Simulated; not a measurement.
# Ni7Sb8Se8, r2SCAN: a self-consistent calculation at fixed positions

Program: an electronic-structure code (development build), plane waves with its own PAW datasets. The cell is a crystal's, with a point defect. It was generated, and needn't be a real material.

## Input

Lengths are in Å, energies in eV and positions fractional. Keys for the starting density, mixing and convergence are left out.

```yaml
crystal:
  lattice:
    - [12.174477, -0.129529, 0.076614]
    - [-0.064764, 6.044538, -0.069424]
    - [0.038307, -0.069424, 6.046315]
  atoms:
    - { symbol: Ni, position: [0.491971, 0.995006, 0.004919] }
    - { symbol: Ni, position: [0.975398, 0.013883, 0.979989] }
    - { symbol: Ni, position: [0.760365, 0.011609, 0.472799] }
    - { symbol: Ni, position: [0.252732, 0.499922, 0.991068] }
    - { symbol: Ni, position: [0.738554, 0.514613, 0.994092] }
    - { symbol: Ni, position: [0.013781, 0.47995, 0.519844] }
    - { symbol: Ni, position: [0.505983, 0.50974, 0.526659] }
    - { symbol: Sb, position: [0.32934, 0.636302, 0.62577] }
    - { symbol: Sb, position: [0.811298, 0.634682, 0.599427] }
    - { symbol: Sb, position: [0.439902, 0.376774, 0.13005] }
    - { symbol: Sb, position: [0.928907, 0.387489, 0.117315] }
    - { symbol: Sb, position: [0.062833, 0.86236, 0.349089] }
    - { symbol: Sb, position: [0.572114, 0.867182, 0.37295] }
    - { symbol: Sb, position: [0.191673, 0.108754, 0.859153] }
    - { symbol: Sb, position: [0.691463, 0.139063, 0.876038] }
    - { symbol: Se, position: [0.179028, 0.386294, 0.39359] }
    - { symbol: Se, position: [0.697466, 0.360481, 0.377522] }
    - { symbol: Se, position: [0.054102, 0.632108, 0.87523] }
    - { symbol: Se, position: [0.565855, 0.617333, 0.866057] }
    - { symbol: Se, position: [0.447838, 0.118511, 0.636993] }
    - { symbol: Se, position: [0.934568, 0.139325, 0.625767] }
    - { symbol: Se, position: [0.306004, 0.891339, 0.140351] }
    - { symbol: Se, position: [0.808686, 0.867954, 0.123524] }
kpoints:
  mp_grid: { grid: [2, 3, 3], shift: [0.5, 0.5, 0.5] }
magnetization:
  spin_polarized: false
scf:
  occupations: { method: fermi_dirac }
  lower_state_search: "off"
hamiltonian:
  pseudopotentials: { kind: paw }
  xc: r2scan
total_charge: -2
basis:
  ecutwfc: 500
```

## Result

- Free energy: -136713.6128 eV per cell, -5944.0701 eV per atom (its zero depends on the PAW datasets)
- Energy extrapolated to zero smearing: -136713.4759 eV per cell
- Valence electrons: 376
- k-points at the start of the run: 9
- Spin: not polarised

Electrons near each atom are the smooth valence density's integral over a sphere (radii in Å: Ni 1.38, Sb 1.40, Se 1.40). The spheres may overlap, only waves up to 11 Å⁻¹ are summed, and the values aren't ionic charges.

| Atom | Electrons |
|---|---|
| Ni 1 | 17.86 |
| Ni 2 | 17.93 |
| Ni 3 | 18.10 |
| Ni 4 | 17.71 |
| Ni 5 | 18.03 |
| Ni 6 | 18.08 |
| Ni 7 | 18.09 |
| Sb 8 | 13.15 |
| Sb 9 | 13.24 |
| Sb 10 | 13.19 |
| Sb 11 | 13.23 |
| Sb 12 | 13.04 |
| Sb 13 | 13.24 |
| Sb 14 | 13.07 |
| Sb 15 | 13.19 |
| Se 16 | 15.18 |
| Se 17 | 15.27 |
| Se 18 | 15.21 |
| Se 19 | 15.30 |
| Se 20 | 15.14 |
| Se 21 | 15.26 |
| Se 22 | 15.14 |
| Se 23 | 15.32 |

Long-wave Fourier components of the smooth valence density, as its integral over the cell times exp(-iG·r), in electrons:

| h k l | d, Å | Re | Im |
|---|---|---|---|
| 1 0 0 | 12.172 | -0.34 | 23.7 |
| 2 0 0 | 6.086 | 15.0 | 3.73 |
| 0 0 1 | 6.045 | 14.8 | 5.03 |
| 0 1 0 | 6.042 | -16.9 | 0.26 |
| 1 -1 0 | 5.458 | -1.72 | 19.4 |
| 1 0 1 | 5.441 | 1.97 | -15.3 |
| 1 0 -1 | 5.388 | -5.69 | -12.1 |
| 1 1 0 | 5.367 | 2.72 | 11.6 |
| 2 -1 0 | 4.334 | 8.39 | 19.0 |
| 0 1 -1 | 4.323 | 13.2 | 16.0 |
| 2 0 1 | 4.315 | -14.6 | 25.2 |
| 2 0 -1 | 4.263 | -14.1 | -11.0 |
| 2 1 0 | 4.243 | 10.8 | 17.6 |
| 0 1 1 | 4.226 | 21.4 | 2.21 |

This state isn't known to be the ground state.
